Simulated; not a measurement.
# Bi4Sm2Au2, PBE: a self-consistent calculation at fixed positions

Program: an electronic-structure code (development build), plane waves with its own PAW datasets. The cell is strained, with displaced atoms. It was generated, and needn't be a real material.

## Input

Lengths are in Å, energies in eV and positions fractional. Keys for the starting density, mixing and convergence are left out.

```yaml
crystal:
  lattice:
    - [4.553769, 0.02663, -0.018854]
    - [0.02663, 4.523283, -0.066824]
    - [-0.039959, -0.141624, 9.419816]
  atoms:
    - { symbol: Bi, position: [0.222757, 0.270397, 0.823651] }
    - { symbol: Bi, position: [0.744523, 0.740722, 0.188667] }
    - { symbol: Sm, position: [0.711579, 0.785362, 0.772785] }
    - { symbol: Sm, position: [0.238916, 0.261891, 0.2345] }
    - { symbol: Bi, position: [0.767818, 0.263616, 0.511664] }
    - { symbol: Bi, position: [0.285039, 0.763031, 0.48765] }
    - { symbol: Au, position: [0.750374, 0.262048, 0.010612] }
    - { symbol: Au, position: [0.261509, 0.740352, 0.011078] }
kpoints:
  mp_grid: { grid: [4, 4, 2], shift: [0.5, 0.5, 0.0] }
magnetization:
  spin_polarized: false
scf:
  occupations: { method: fermi_dirac }
  lower_state_search: "off"
hamiltonian:
  pseudopotentials: { kind: paw }
  xc: pbe
basis:
  ecutwfc: 420
```

## Result

- Free energy: -92368.6206 eV per cell, -11546.0776 eV per atom (its zero depends on the PAW datasets)
- Energy extrapolated to zero smearing: -92367.8448 eV per cell
- Valence electrons: 130
- k-points at the start of the run: 16
- Spin: not polarised

Electrons near each atom are the smooth valence density's integral over a sphere (radii in Å: Bi 1.40, Sm 1.40, Au 1.40). The spheres may overlap, only waves up to 11 Å⁻¹ are summed, and the values aren't ionic charges.

| Atom | Electrons |
|---|---|
| Bi 1 | 13.01 |
| Bi 2 | 13.03 |
| Sm 3 | 13.77 |
| Sm 4 | 13.80 |
| Bi 5 | 12.90 |
| Bi 6 | 12.91 |
| Au 7 | 18.02 |
| Au 8 | 18.02 |

Long-wave Fourier components of the smooth valence density, as the integral over the cell of the density times exp(-iG·r), in electrons:

| h k l | d, Å | Re | Im |
|---|---|---|---|
| 0 0 1 | 9.416 | 23.2 | -3.04 |
| 0 0 2 | 4.708 | 14.7 | -1.88 |
| 1 0 0 | 4.553 | -2.75 | 0.05 |
| 0 1 0 | 4.521 | -2.42 | -0.19 |
| 0 1 -1 | 4.124 | -1.09 | -2.88 |
| 1 0 -1 | 4.112 | 5.00 | 0.84 |
| 1 0 1 | 4.086 | -4.11 | -1.54 |
| 0 1 1 | 4.029 | -3.82 | 2.39 |
| 0 1 -2 | 3.311 | -8.00 | -1.29 |
| 1 0 -2 | 3.287 | -11.8 | -0.74 |
| 1 0 2 | 3.260 | 9.90 | -0.09 |
| 1 1 0 | 3.227 | 5.93 | -6.62 |
| 0 1 2 | 3.214 | 3.83 | 0.03 |
| 1 -1 0 | 3.190 | -7.70 | 9.85 |

This state isn't known to be the ground state. Spin polarisation was switched off, and a magnetic state may lie much lower.
